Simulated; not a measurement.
# Ge2Ir2Ba, PBE: a self-consistent calculation at fixed positions

Program: an electronic-structure code (development build), plane waves with its own PAW datasets. The cell is a known structure type with other elements put in, then strained and with its atoms displaced. It was generated, and needn't be a real material.

## Input

Lengths are in Å, energies in eV and positions fractional. Keys for the starting density, mixing and convergence are left out.

```yaml
crystal:
  lattice:
    - [-0.092888, 3.849833, -0.087103]
    - [3.772415, -0.092888, -0.007775]
    - [1.85215, 2.017227, -6.187336]
  atoms:
    - { symbol: Ge, position: [0.355711, 0.332243, 0.296861] }
    - { symbol: Ge, position: [0.6405, 0.65317, 0.693831] }
    - { symbol: Ir, position: [0.747745, 0.240946, 0.504415] }
    - { symbol: Ir, position: [0.233207, 0.731721, 0.49689] }
    - { symbol: Ba, position: [0.016061, 0.005682, 0.991463] }
kpoints:
  mp_grid: { grid: [5, 5, 3], shift: [0.0, 0.5, 0.5] }
magnetization:
  spin_polarized: false
scf:
  occupations: { method: fermi_dirac, width: 0.0149 }
  lower_state_search: "off"
hamiltonian:
  pseudopotentials: { kind: paw }
  xc: pbe
basis:
  ecutwfc: 420
```

## Result

- Free energy: -38409.5708 eV per cell, -7681.9142 eV per atom (its zero depends on the PAW datasets)
- Energy extrapolated to zero smearing: -38409.5702 eV per cell
- Valence electrons: 72
- k-points at the start of the run: 38
- Spin: not polarised

Electrons near each atom are the smooth valence density's integral over a sphere (radii in Å: Ge 1.40, Ir 1.40, Ba 1.40). The spheres may overlap, only waves up to 11 Å⁻¹ are summed, and the values aren't ionic charges.

| Atom | Electrons |
|---|---|
| Ge 1 | 14.20 |
| Ge 2 | 14.43 |
| Ir 3 | 16.81 |
| Ir 4 | 16.79 |
| Ba 5 | 7.47 |

Long-wave Fourier components of the smooth valence density, as the integral over the cell of the density times exp(-iG·r), in electrons:

| h k l | d, Å | Re | Im |
|---|---|---|---|
| 0 0 1 | 6.135 | -30.3 | 0.29 |
| 1 0 1 | 3.716 | -8.58 | -0.81 |
| 1 0 0 | 3.621 | -7.75 | -0.56 |
| 0 1 1 | 3.609 | -7.66 | -0.84 |
| 0 1 0 | 3.597 | -7.47 | -0.74 |
| 0 0 2 | 3.068 | 8.09 | -0.72 |
| 1 0 2 | 2.866 | 23.1 | 1.40 |
| 0 1 2 | 2.780 | 18.7 | 1.89 |
| 0 1 -1 | 2.764 | 20.8 | 0.05 |
| 1 -1 0 | 2.759 | 2.97 | -0.34 |
| 1 0 -1 | 2.740 | 19.5 | -0.75 |
| 1 1 1 | 2.628 | 3.46 | -1.09 |
| 1 -1 1 | 2.544 | 11.6 | -0.50 |
| 1 -1 -1 | 2.490 | 14.9 | -0.39 |

This state isn't known to be the ground state.
